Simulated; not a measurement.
# BaHSi2LiSnIn, PBE: a self-consistent calculation at fixed positions

Program: an electronic-structure code (development build), plane waves with its own PAW datasets. The cell is a stack of two films. It was generated, and needn't be a real material.

## Input

Lengths are in Å, energies in eV and positions fractional. Keys for the starting density, mixing and convergence are left out.

```yaml
crystal:
  lattice:
    - [4.656244, 0.016168, -0.011169]
    - [-2.342123, -3.998939, 0.058874]
    - [-0.024479, -0.134861, 9.72334]
  atoms:
    - { symbol: Ba, position: [0.860281, 0.617912, 0.141388] }
    - { symbol: H, position: [0.159399, 0.286376, 0.074023] }
    - { symbol: Si, position: [0.520838, 0.943034, 0.343687] }
    - { symbol: Si, position: [0.173233, 0.26429, 0.40564] }
    - { symbol: Li, position: [0.759669, 0.365914, 0.855804] }
    - { symbol: Sn, position: [0.451002, 0.725695, 0.656044] }
    - { symbol: In, position: [0.088893, 0.0425, 0.750394] }
kpoints:
  mp_grid: { grid: [5, 5, 2], shift: [0.0, 0.0, 0.0] }
magnetization:
  spin_polarized: false
scf:
  occupations: { method: fermi_dirac }
  lower_state_search: "off"
hamiltonian:
  pseudopotentials: { kind: paw }
  xc: pbe
basis:
  ecutwfc: 420
```

## Result

- Free energy: -19062.8091 eV per cell, -2723.2584 eV per atom (its zero depends on the PAW datasets)
- Energy extrapolated to zero smearing: -19062.7538 eV per cell
- Valence electrons: 49
- k-points at the start of the run: 26
- Spin: not polarised

Electrons near each atom are the smooth valence density's integral over a sphere (radii in Å: Ba 1.40, H 0.66, Si 1.40, Li 1.40, Sn 1.40, In 1.40). The spheres may overlap, only waves up to 11 Å⁻¹ are summed, and the values aren't ionic charges.

| Atom | Electrons |
|---|---|
| Ba 1 | 7.37 |
| H 2 | 0.59 |
| Si 3 | 3.00 |
| Si 4 | 2.89 |
| Li 5 | 2.53 |
| Sn 6 | 12.24 |
| In 7 | 11.55 |

Long-wave Fourier components of the smooth valence density, as its integral over the cell times exp(-iG·r), in electrons:

| h k l | d, Å | Re | Im |
|---|---|---|---|
| 0 0 1 | 9.721 | -4.08 | 13.1 |
| 0 0 2 | 4.860 | -15.9 | -10.3 |
| 1 -1 0 | 4.034 | 6.59 | 3.43 |
| 1 0 0 | 4.010 | 1.28 | -4.20 |
| 0 1 0 | 3.990 | 3.71 | 7.22 |
| 1 -1 -1 | 3.749 | 6.84 | -15.8 |
| 0 1 1 | 3.727 | -5.80 | 3.98 |
| 1 0 1 | 3.719 | 15.2 | 4.00 |
| 1 -1 1 | 3.702 | -6.16 | -3.46 |
| 1 0 -1 | 3.694 | 0.43 | 6.93 |
| 0 1 -1 | 3.656 | -0.38 | -11.7 |
| 0 0 3 | 3.240 | 4.71 | -9.59 |
| 1 -1 -2 | 3.132 | -10.1 | 1.25 |
| 0 1 2 | 3.126 | 4.66 | 1.41 |

This state isn't known to be the ground state.
